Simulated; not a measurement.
# GdAg, PBE: a self-consistent calculation at fixed positions

Program: an electronic-structure code (development build), plane waves with its own PAW datasets. The cell is a known structure type with other elements put in, at an estimated volume. It was generated, and needn't be a real material.

## Input

Lengths are in Å, energies in eV and positions fractional. Keys for the starting density, mixing and convergence are left out.

```yaml
crystal:
  lattice:
    - [3.621515, 0.0, 0.0]
    - [0.0, 3.621515, 0.0]
    - [0.0, 0.0, 2.990095]
  atoms:
    - { symbol: Gd, position: [0.0, 0.0, 0.0] }
    - { symbol: Ag, position: [0.5, 0.5, 0.5] }
kpoints:
  mp_grid: { grid: [5, 5, 6], shift: [0.0, 0.0, 0.0] }
magnetization:
  spin_polarized: false
scf:
  occupations: { method: fermi_dirac }
  lower_state_search: "off"
hamiltonian:
  pseudopotentials: { kind: paw }
  xc: pbe
basis:
  ecutwfc: 420
```

## Result

- Free energy: -16915.8947 eV per cell, -8457.9474 eV per atom (its zero depends on the PAW datasets)
- Energy extrapolated to zero smearing: -16915.5148 eV per cell
- Valence electrons: 37
- k-points at the start of the run: 24
- Spin: not polarised

Electrons near each atom are the smooth valence density's integral over a sphere (radii in Å: Gd 1.40, Ag 1.40). The spheres may overlap, only waves up to 11 Å⁻¹ are summed, and the values aren't ionic charges.

| Atom | Electrons |
|---|---|
| Gd 1 | 16.11 |
| Ag 2 | 18.33 |

Long-wave Fourier components of the smooth valence density, as its integral over the cell times exp(-iG·r), in electrons:

| h k l | d, Å | Re | Im |
|---|---|---|---|
| 0 1 0 | 3.622 | -2.06 | 0.00 |
| 1 0 0 | 3.622 | -2.06 | 0.00 |
| 0 0 1 | 2.990 | -2.11 | 0.00 |
| 1 1 0 | 2.561 | 20.1 | 0.00 |
| 1 -1 0 | 2.561 | 20.1 | 0.00 |
| 0 1 1 | 2.306 | 17.9 | 0.00 |
| 0 1 -1 | 2.306 | 17.9 | 0.00 |
| 1 0 1 | 2.306 | 17.9 | 0.00 |
| 1 0 -1 | 2.306 | 17.9 | 0.00 |
| 1 1 1 | 1.945 | -1.56 | 0.00 |
| 1 1 -1 | 1.945 | -1.56 | 0.00 |
| 1 -1 1 | 1.945 | -1.56 | 0.00 |
| 1 -1 -1 | 1.945 | -1.56 | 0.00 |
| 0 2 0 | 1.811 | 12.7 | 0.00 |

This state isn't known to be the ground state.
